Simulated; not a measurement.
# S, LDA: a self-consistent calculation at fixed positions

Program: an electronic-structure code (development build), plane waves with its own PAW datasets. The system is an isolated atom, molecule or cluster in a periodic box.

## Input

Lengths are in Å, energies in eV and positions fractional. Keys for the starting density, mixing and convergence are left out.

```yaml
crystal:
  lattice:
    - [9.724399, 0.0, 0.0]
    - [0.0, 8.519436, 0.0]
    - [0.0, 0.0, 9.186138]
  atoms:
    - { symbol: S, position: [0.578553, 0.048154, 0.220267] }
kpoints:
  mp_grid: { grid: [1, 1, 1], shift: [0.0, 0.0, 0.0] }
magnetization:
  spin_polarized: false
scf:
  occupations: { method: fermi_dirac, width: 0.0261 }
  lower_state_search: "off"
hamiltonian:
  pseudopotentials: { kind: paw }
  xc: lda
basis:
  ecutwfc: 420
```

## Result

- Free energy: -864.9559 eV per cell, -864.9559 eV per atom (its zero depends on the PAW datasets)
- Energy extrapolated to zero smearing: -864.9060 eV per cell
- Valence electrons: 6
- k-points at the start of the run: 1
- Spin: not polarised

Electrons near each atom are the smooth valence density's integral over a sphere (radii in Å: S 1.32). The spheres may overlap, only waves up to 11 Å⁻¹ are summed, and the values aren't ionic charges.

| Atom | Electrons |
|---|---|
| S 1 | 4.68 |

Long-wave Fourier components of the smooth valence density, as its integral over the cell times exp(-iG·r), in electrons:

| h k l | d, Å | Re | Im |
|---|---|---|---|
| 1 0 0 | 9.724 | -4.84 | 2.60 |
| 0 0 1 | 9.186 | 1.01 | -5.34 |
| 0 1 0 | 8.519 | 5.11 | -1.59 |
| 1 0 1 | 6.678 | 1.50 | 4.75 |
| 1 0 -1 | 6.678 | -3.13 | -3.87 |
| 1 1 0 | 6.408 | -3.43 | 3.51 |
| 1 -1 0 | 6.408 | -4.82 | 0.93 |
| 0 1 1 | 6.247 | -0.56 | -4.82 |
| 0 1 -1 | 6.247 | 2.28 | 4.28 |
| 1 1 1 | 5.256 | 2.55 | 3.65 |
| 1 1 -1 | 5.256 | -3.71 | -2.47 |
| 1 -1 1 | 5.256 | 0.02 | 4.46 |
| 1 -1 -1 | 5.256 | -1.64 | -4.14 |
| 2 0 0 | 4.862 | 2.34 | -3.54 |

This state isn't known to be the ground state.
